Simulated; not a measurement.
# NiCr2S4, r2SCAN +U: a self-consistent calculation at fixed positions

Program: an electronic-structure code (development build), plane waves with its own PAW datasets. The cell matches entry 1008079 of the Crystallography Open Database, at 1.027 times its volume per atom.

## Input

Lengths are in Å, energies in eV and positions fractional. Keys for the starting density, mixing and convergence are left out.

```yaml
crystal:
  lattice:
    - [-3.09979587, 1.72543299, 5.61932156]
    - [2.89381348, -1.72543299, 5.61932156]
    - [3.09979587, 1.72543299, -5.61932156]
  atoms:
    - { symbol: Ni, position: [0.5, 0.5, 0.0] }
    - { symbol: Cr, position: [0.242, 0.2513, 0.0093] }
    - { symbol: Cr, position: [0.758, 0.7487, 0.9907] }
    - { symbol: S, position: [0.87, 0.218, 0.348] }
    - { symbol: S, position: [0.13, 0.782, 0.652] }
    - { symbol: S, position: [0.381, 0.704, 0.323] }
    - { symbol: S, position: [0.619, 0.296, 0.677] }
kpoints:
  mp_grid: { grid: [6, 4, 6], shift: [0.0, 0.0, 0.0] }
magnetization:
  spin_polarized: true
scf:
  occupations: { method: fermi_dirac }
hamiltonian:
  pseudopotentials: { kind: paw }
  xc: r2scan
  hubbard:
    projectors: all-electron-ortho-atomic
    sites:
      - { species: Cr, l: d, u_eff: 4.95 }
      - { species: Ni, l: d, u_eff: 4.37 }
basis:
  ecutwfc: 500
```

## Result

- Free energy: -16233.5777 eV per cell, -2319.0825 eV per atom (its zero depends on the PAW datasets)
- Energy extrapolated to zero smearing: -16233.5763 eV per cell
- Valence electrons: 70
- k-points at the start of the run: 76
- Spin: collinear
- Total spin moment of the cell: about 8.0 μB

Electrons near each atom are the smooth valence density's integral over a sphere (radii in Å: Ni 1.38, Cr 1.40, S 1.32). The spheres may overlap, only waves up to 11 Å⁻¹ are summed, and the values aren't ionic charges. The spin moments are the program's own, from other spheres that don't overlap.

| Atom | Electrons | Spin moment, μB |
|---|---|---|
| Ni 1 | 17.46 | 1.56 |
| Cr 2 | 13.27 | 3.22 |
| Cr 3 | 13.27 | 3.22 |
| S 4 | 5.52 | -0.10 |
| S 5 | 5.52 | -0.10 |
| S 6 | 5.46 | -0.23 |
| S 7 | 5.46 | -0.23 |

Long-wave Fourier components of the smooth valence density, as its integral over the cell times exp(-iG·r), in electrons:

| h k l | d, Å | Re | Im |
|---|---|---|---|
| 1 1 -1 | 5.619 | -7.74 | 0.00 |
| 1 0 -1 | 5.329 | -13.9 | 0.00 |
| 0 1 0 | 5.248 | -17.1 | 0.00 |
| 0 1 -1 | 3.299 | -13.3 | 0.00 |
| 1 0 0 | 3.299 | -13.3 | 0.00 |
| 2 1 -2 | 3.203 | -15.8 | 0.00 |
| 1 2 -1 | 3.151 | -15.5 | 0.00 |
| 1 -1 -1 | 2.996 | 27.0 | 0.00 |
| 0 0 1 | 2.990 | 26.7 | 0.00 |
| 1 -1 0 | 2.990 | 26.7 | 0.00 |
| 2 2 -2 | 2.810 | 21.2 | 0.00 |
| 2 0 -2 | 2.664 | 3.09 | 0.00 |
| 2 0 -1 | 2.650 | -11.3 | 0.00 |
| 1 1 -2 | 2.650 | -11.3 | 0.00 |

This state isn't known to be the ground state.
